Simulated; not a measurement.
# SiSe2, LDA with spin-orbit coupling: a self-consistent calculation at fixed positions

Program: an electronic-structure code (development build), plane waves with its own PAW datasets. The cell is a known structure type with other elements put in, at an estimated volume. It was generated, and needn't be a real material.

## Input

Lengths are in Å, energies in eV and positions fractional. Keys for the starting density, mixing and convergence are left out.

```yaml
crystal:
  lattice:
    - [3.698751, 0.0, 0.0]
    - [-1.849376, 3.203214, 0.0]
    - [0.0, 0.0, 5.02768]
  atoms:
    - { symbol: Si, position: [0.0, 0.0, 0.0] }
    - { symbol: Se, position: [0.33333, 0.66667, 0.25] }
    - { symbol: Se, position: [0.66667, 0.33333, 0.75] }
kpoints:
  mp_grid: { grid: [6, 6, 4], shift: [0.0, 0.0, 0.5] }
magnetization:
  noncollinear: true
  spin_orbit: true
scf:
  occupations: { method: fermi_dirac }
hamiltonian:
  pseudopotentials: { kind: paw_fr }
  xc: lda
basis:
  ecutwfc: 420
```

## Result

- Free energy: -11376.1879 eV per cell, -3792.0626 eV per atom (its zero depends on the PAW datasets)
- Energy extrapolated to zero smearing: -11376.1762 eV per cell
- Valence electrons: 36
- k-points at the start of the run: 20
- Spin: spinor wavefunctions, with every site's spin moment under 0.01 μB

Electrons near each atom are the smooth valence density's integral over a sphere (radii in Å: Si 1.40, Se 1.40). The spheres may overlap, only waves up to 11 Å⁻¹ are summed, and the values aren't ionic charges.

| Atom | Electrons |
|---|---|
| Si 1 | 3.48 |
| Se 2 | 15.10 |
| Se 3 | 15.10 |

Long-wave Fourier components of the smooth valence density, as its integral over the cell times exp(-iG·r), in electrons:

| h k l | d, Å | Re | Im |
|---|---|---|---|
| 0 0 1 | 5.028 | 2.43 | 0.00 |
| 1 0 0 | 3.203 | -10.1 | 0.00 |
| 1 -1 0 | 3.203 | -10.1 | 0.00 |
| 0 1 0 | 3.203 | -10.1 | 0.00 |
| 0 1 1 | 2.701 | 18.3 | 0.00 |
| 0 1 -1 | 2.701 | -16.9 | 0.00 |
| 1 0 1 | 2.701 | -16.9 | 0.00 |
| 1 0 -1 | 2.701 | 18.3 | 0.00 |
| 1 -1 1 | 2.701 | 18.3 | 0.00 |
| 1 -1 -1 | 2.701 | -16.9 | 0.00 |
| 0 0 2 | 2.514 | -18.5 | 0.00 |
| 1 0 2 | 1.978 | 7.61 | 0.00 |
| 1 0 -2 | 1.978 | 7.75 | 0.00 |
| 1 -1 2 | 1.978 | 7.75 | 0.00 |

This state isn't known to be the ground state.
